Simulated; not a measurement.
# AgAsSe2, r2SCAN: a self-consistent calculation at fixed positions

Program: an electronic-structure code (development build), plane waves with its own PAW datasets. The cell matches entry 1509200 of the Crystallography Open Database, at 1.038 times its volume per atom.

## Input

Lengths are in Å, energies in eV and positions fractional. Keys for the starting density, mixing and convergence are left out.

```yaml
crystal:
  lattice:
    - [3.963522, 0.0, 0.0]
    - [-1.981761, 3.432511, 0.0]
    - [-1.981761, 1.144167, 6.876179]
  atoms:
    - { symbol: Ag, position: [0.5, 0.5, 0.5] }
    - { symbol: As, position: [0.0, 0.0, 0.0] }
    - { symbol: Se, position: [0.26, 0.74, 0.78] }
    - { symbol: Se, position: [0.74, 0.26, 0.22] }
kpoints:
  mp_grid: { grid: [5, 5, 3], shift: [0.0, 0.0, 0.5] }
magnetization:
  spin_polarized: false
scf:
  occupations: { method: fermi_dirac }
  lower_state_search: "off"
hamiltonian:
  pseudopotentials: { kind: paw }
  xc: r2scan
basis:
  ecutwfc: 500
```

## Result

- Free energy: -23424.8526 eV per cell, -5856.2131 eV per atom (its zero depends on the PAW datasets)
- Energy extrapolated to zero smearing: -23424.8411 eV per cell
- Valence electrons: 66
- k-points at the start of the run: 24
- Spin: not polarised

Electrons near each atom are the smooth valence density's integral over a sphere (radii in Å: Ag 1.40, As 1.40, Se 1.40). The spheres may overlap, only waves up to 11 Å⁻¹ are summed, and the values aren't ionic charges.

| Atom | Electrons |
|---|---|
| Ag 1 | 17.82 |
| As 2 | 13.68 |
| Se 3 | 14.94 |
| Se 4 | 14.94 |

Long-wave Fourier components of the smooth valence density, as its integral over the cell times exp(-iG·r), in electrons:

| h k l | d, Å | Re | Im |
|---|---|---|---|
| 0 0 1 | 6.876 | 1.72 | 0.00 |
| 0 0 2 | 3.438 | 2.62 | 0.00 |
| 0 1 0 | 3.386 | -4.48 | 0.00 |
| 1 0 0 | 3.386 | -4.48 | 0.00 |
| 1 -1 -1 | 3.386 | -4.47 | 0.00 |
| 0 1 1 | 3.257 | 1.11 | 0.00 |
| 1 -1 0 | 3.257 | 1.11 | 0.00 |
| 1 0 -1 | 3.257 | 1.11 | 0.00 |
| 1 -1 -2 | 2.857 | 42.2 | 0.00 |
| 0 1 -1 | 2.857 | 42.2 | 0.00 |
| 1 0 1 | 2.857 | 42.2 | 0.00 |
| 0 1 2 | 2.639 | -8.50 | 0.00 |
| 1 0 -2 | 2.639 | -8.50 | 0.00 |
| 1 -1 1 | 2.639 | -8.50 | 0.00 |

This state isn't known to be the ground state.
